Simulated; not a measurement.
# Ba2Gd2Cu2Se6, PBE: a self-consistent calculation at fixed positions

Program: an electronic-structure code (development build), plane waves with its own PAW datasets. The cell is strained, with displaced atoms. It was generated, and needn't be a real material.

## Input

Lengths are in Å, energies in eV and positions fractional. Keys for the starting density, mixing and convergence are left out.

```yaml
crystal:
  lattice:
    - [4.079326, -0.020978, 0.028383]
    - [2.074494, -6.675618, 0.069697]
    - [-0.072379, 0.085248, -10.663135]
  atoms:
    - { symbol: Ba, position: [0.726701, 0.498451, 0.754995] }
    - { symbol: Ba, position: [0.335937, 0.475425, 0.23711] }
    - { symbol: Gd, position: [0.955859, 0.001282, 0.99881] }
    - { symbol: Gd, position: [0.98412, 0.966358, 0.478756] }
    - { symbol: Cu, position: [0.518921, 0.047817, 0.744931] }
    - { symbol: Cu, position: [0.495831, 0.960747, 0.244452] }
    - { symbol: Se, position: [0.36677, 0.295877, 0.934564] }
    - { symbol: Se, position: [0.619967, 0.746269, 0.434175] }
    - { symbol: Se, position: [0.630272, 0.728304, 0.059184] }
    - { symbol: Se, position: [0.337445, 0.257991, 0.572805] }
    - { symbol: Se, position: [0.094676, 0.849334, 0.745697] }
    - { symbol: Se, position: [0.93154, 0.156095, 0.250961] }
kpoints:
  mp_grid: { grid: [5, 3, 2], shift: [0.5, 0.5, 0.0] }
magnetization:
  spin_polarized: false
scf:
  occupations: { method: fermi_dirac }
  lower_state_search: "off"
hamiltonian:
  pseudopotentials: { kind: paw }
  xc: pbe
basis:
  ecutwfc: 420
```

## Result

- Free energy: -76630.9297 eV per cell, -6385.9108 eV per atom (its zero depends on the PAW datasets)
- Energy extrapolated to zero smearing: -76630.0713 eV per cell
- Valence electrons: 190
- k-points at the start of the run: 16
- Spin: not polarised

Electrons near each atom are the smooth valence density's integral over a sphere (radii in Å: Ba 1.40, Gd 1.40, Cu 1.40, Se 1.40). The spheres may overlap, only waves up to 11 Å⁻¹ are summed, and the values aren't ionic charges.

| Atom | Electrons |
|---|---|
| Ba 1 | 7.44 |
| Ba 2 | 7.44 |
| Gd 3 | 15.92 |
| Gd 4 | 16.04 |
| Cu 5 | 18.67 |
| Cu 6 | 18.68 |
| Se 7 | 15.14 |
| Se 8 | 15.31 |
| Se 9 | 15.15 |
| Se 10 | 15.10 |
| Se 11 | 15.21 |
| Se 12 | 15.33 |

Long-wave Fourier components of the smooth valence density, as its integral over the cell times exp(-iG·r), in electrons:

| h k l | d, Å | Re | Im |
|---|---|---|---|
| 0 0 1 | 10.661 | 1.25 | -0.89 |
| 0 1 0 | 6.664 | 59.6 | 1.14 |
| 0 1 -1 | 5.693 | -13.2 | 0.04 |
| 0 1 1 | 5.610 | 2.96 | -5.77 |
| 0 0 2 | 5.331 | -9.01 | 0.52 |
| 0 1 -2 | 4.196 | -11.9 | 5.92 |
| 0 1 2 | 4.130 | -16.5 | 6.86 |
| 1 1 0 | 3.912 | -13.9 | 5.67 |
| 1 0 0 | 3.889 | -21.5 | 2.81 |
| 1 1 -1 | 3.693 | 29.8 | 3.82 |
| 1 0 -1 | 3.663 | -18.4 | 3.89 |
| 1 1 1 | 3.651 | -22.8 | 0.65 |
| 1 0 1 | 3.644 | 13.8 | 3.57 |
| 0 0 3 | 3.554 | 3.45 | -3.59 |

This state isn't known to be the ground state.
